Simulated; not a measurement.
# SnNbRh, a composed functional: a self-consistent calculation at fixed positions

Program: an electronic-structure code (development build), plane waves with its own PAW datasets. The cell matches entry 1523921 of the Crystallography Open Database, at 0.978 times its volume per atom.

## Input

Lengths are in Å, energies in eV and positions fractional. Keys for the starting density, mixing and convergence are left out.

```yaml
crystal:
  lattice:
    - [0.0, 3.043338, 3.043338]
    - [3.043338, 0.0, 3.043338]
    - [3.043338, 3.043338, 0.0]
  atoms:
    - { symbol: Sn, position: [0.25, 0.25, 0.25] }
    - { symbol: Nb, position: [0.0, 0.0, 0.0] }
    - { symbol: Rh, position: [0.5, 0.5, 0.5] }
kpoints:
  mp_grid: { grid: [3, 3, 3], shift: [0, 0, 0] }
magnetization:
  spin_polarized: false
scf:
  occupations: { method: fermi_dirac, width: 0.0571 }
hamiltonian:
  pseudopotentials: { kind: paw }
  xc: { preset: r2scan0, exx: 0.062 }
basis:
  ecutwfc: 500
```

## Result

The hybrid ran on the mesh above. Its free energy and density were then corrected to a 5×5×5 mesh, by adding the change that an r2SCAN run showed between the two meshes.

- Free energy: -17015.6828 eV per cell, -5671.8943 eV per atom (its zero depends on the PAW datasets)
- Valence electrons: 44
- k-points at the start of the run: 4
- Spin: not polarised

Electrons near each atom are the smooth valence density's integral over a sphere (radii in Å: Sn 1.40, Nb 1.40, Rh 1.40). The spheres may overlap, only waves up to 11 Å⁻¹ are summed, and the values aren't ionic charges.

| Atom | Electrons |
|---|---|
| Sn 1 | 12.93 |
| Nb 2 | 11.33 |
| Rh 3 | 16.42 |

Long-wave Fourier components of the smooth valence density, as its integral over the cell times exp(-iG·r), in electrons:

| h k l | d, Å | Re | Im |
|---|---|---|---|
| 0 0 1 | 3.514 | -4.24 | -9.22 |
| 0 1 0 | 3.514 | -4.24 | -9.22 |
| 1 0 0 | 3.514 | -4.24 | -9.22 |
| 1 1 1 | 3.514 | -4.24 | 9.22 |
| 0 1 1 | 3.043 | 9.37 | 0.00 |
| 1 0 1 | 3.043 | 9.37 | 0.00 |
| 1 1 0 | 3.043 | 9.37 | 0.00 |
| 0 1 -1 | 2.152 | 17.4 | 0.00 |
| 1 0 -1 | 2.152 | 17.4 | 0.00 |
| 1 1 2 | 2.152 | 17.4 | 0.00 |
| 1 2 1 | 2.152 | 17.4 | 0.00 |
| 1 -1 0 | 2.152 | 17.4 | 0.00 |
| 2 1 1 | 2.152 | 17.4 | 0.00 |
| 0 1 2 | 1.835 | -2.61 | 4.53 |

This state isn't known to be the ground state.
